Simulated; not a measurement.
# EuIrSi2Al4, r2SCAN: a self-consistent calculation at fixed positions

Program: an electronic-structure code (development build), plane waves with its own PAW datasets. The cell is a crystal's, with a point defect. It was generated, and needn't be a real material.

## Input

Lengths are in Å, energies in eV and positions fractional. Keys for the starting density, mixing and convergence are left out.

```yaml
crystal:
  lattice:
    - [4.185378, 0.000779, -0.00051]
    - [0.000779, 4.184062, -0.001703]
    - [-0.001005, -0.003357, 8.254988]
  atoms:
    - { symbol: Eu, position: [0.009738, 0.996013, 0.503763] }
    - { symbol: Ir, position: [0.010393, 0.971087, 0.998294] }
    - { symbol: Si, position: [0.003154, 0.477261, 0.171274] }
    - { symbol: Al, position: [0.48292, 0.994928, 0.173364] }
    - { symbol: Al, position: [0.983824, 0.502839, 0.831911] }
    - { symbol: Al, position: [0.510919, 0.992543, 0.821591] }
    - { symbol: Si, position: [0.499244, 0.527633, 0.363869] }
    - { symbol: Al, position: [0.488868, 0.501595, 0.64636] }
kpoints:
  mp_grid: { grid: [4, 4, 2], shift: [0.0, 0.0, 0.5] }
magnetization:
  spin_polarized: false
scf:
  occupations: { method: fermi_dirac }
  lower_state_search: standard
hamiltonian:
  pseudopotentials: { kind: paw }
  xc: r2scan
basis:
  ecutwfc: 500
```

## Result

- Free energy: -24165.2275 eV per cell, -3020.6534 eV per atom (its zero depends on the PAW datasets)
- Energy extrapolated to zero smearing: -24165.1488 eV per cell
- Valence electrons: 54
- k-points at the start of the run: 16
- Spin: not polarised

Electrons near each atom are the smooth valence density's integral over a sphere (radii in Å: Eu 1.40, Ir 1.40, Si 1.40, Al 1.40). The spheres may overlap, only waves up to 11 Å⁻¹ are summed, and the values aren't ionic charges.

| Atom | Electrons |
|---|---|
| Eu 1 | 14.74 |
| Ir 2 | 16.37 |
| Si 3 | 3.33 |
| Al 4 | 2.24 |
| Al 5 | 2.38 |
| Al 6 | 2.32 |
| Si 7 | 3.51 |
| Al 8 | 2.50 |

Long-wave Fourier components of the smooth valence density, as the integral over the cell of the density times exp(-iG·r), in electrons:

| h k l | d, Å | Re | Im |
|---|---|---|---|
| 0 0 1 | 8.255 | 1.62 | -0.85 |
| 1 0 0 | 4.185 | 22.3 | -1.68 |
| 0 1 0 | 4.184 | 20.7 | 2.90 |
| 0 0 2 | 4.128 | 21.0 | -0.16 |
| 1 0 -1 | 3.733 | 3.12 | -0.28 |
| 0 1 -1 | 3.733 | 1.96 | 0.10 |
| 1 0 1 | 3.733 | 2.69 | 0.23 |
| 0 1 1 | 3.731 | 1.86 | 3.15 |
| 1 1 0 | 2.960 | 18.3 | 0.42 |
| 1 -1 0 | 2.958 | 18.0 | -2.89 |
| 0 1 -2 | 2.940 | 19.9 | 2.40 |
| 1 0 -2 | 2.939 | 19.3 | -0.06 |
| 1 0 2 | 2.938 | 19.0 | -2.42 |
| 0 1 2 | 2.937 | 19.2 | 1.67 |

This state isn't known to be the ground state. Spin polarisation was switched off, and a magnetic state may lie much lower.
